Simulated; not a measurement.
# La2Os4, r2SCAN: a self-consistent calculation at fixed positions

Program: an electronic-structure code (development build), plane waves with its own PAW datasets. The cell matches entry 1537657 of the Crystallography Open Database, at 1.044 times its volume per atom.

## Input

Lengths are in Å, energies in eV and positions fractional. Keys for the starting density, mixing and convergence are left out.

```yaml
crystal:
  lattice:
    - [0.0, 3.927562, 3.927562]
    - [3.927562, 0.0, 3.927562]
    - [3.927562, 3.927562, 0.0]
  atoms:
    - { symbol: La, position: [0.0, 0.0, 0.0] }
    - { symbol: La, position: [0.25, 0.25, 0.25] }
    - { symbol: Os, position: [0.625, 0.625, 0.625] }
    - { symbol: Os, position: [0.125, 0.625, 0.625] }
    - { symbol: Os, position: [0.625, 0.625, 0.125] }
    - { symbol: Os, position: [0.625, 0.125, 0.625] }
kpoints:
  mp_grid: { grid: [4, 4, 4], shift: [0.0, 0.0, 0.0] }
magnetization:
  spin_polarized: false
scf:
  occupations: { method: gaussian, width: 0.1438 }
  lower_state_search: "off"
hamiltonian:
  pseudopotentials: { kind: paw }
  xc: r2scan
basis:
  ecutwfc: 500
```

## Result

- Free energy: -58119.9261 eV per cell, -9686.6543 eV per atom (its zero depends on the PAW datasets)
- Energy extrapolated to zero smearing: -58119.8877 eV per cell
- Valence electrons: 86
- k-points at the start of the run: 8
- Spin: not polarised

Electrons near each atom are the smooth valence density's integral over a sphere (radii in Å: La 1.40, Os 1.40). The spheres may overlap, only waves up to 11 Å⁻¹ are summed, and the values aren't ionic charges.

| Atom | Electrons |
|---|---|
| La 1 | 8.33 |
| La 2 | 8.33 |
| Os 3 | 14.81 |
| Os 4 | 14.81 |
| Os 5 | 14.81 |
| Os 6 | 14.81 |

Long-wave Fourier components of the smooth valence density, as its integral over the cell times exp(-iG·r), in electrons:

| h k l | d, Å | Re | Im |
|---|---|---|---|
| 0 0 1 | 4.535 | -10.7 | 10.7 |
| 0 1 0 | 4.535 | -10.7 | 10.7 |
| 1 0 0 | 4.535 | -10.7 | 10.7 |
| 1 1 1 | 4.535 | -10.7 | -10.7 |
| 1 1 2 | 2.777 | 6.72 | 0.00 |
| 1 2 1 | 2.777 | 6.72 | 0.00 |
| 1 -1 0 | 2.777 | 6.72 | 0.00 |
| 2 1 1 | 2.777 | 6.72 | 0.00 |
| 0 1 -1 | 2.777 | 6.72 | 0.00 |
| 1 0 -1 | 2.777 | 6.72 | 0.00 |
| 0 1 2 | 2.368 | 12.0 | 12.0 |
| 0 2 1 | 2.368 | 12.0 | 12.0 |
| 1 0 2 | 2.368 | 12.0 | 12.0 |
| 1 2 2 | 2.368 | 12.0 | -12.0 |

This state isn't known to be the ground state.
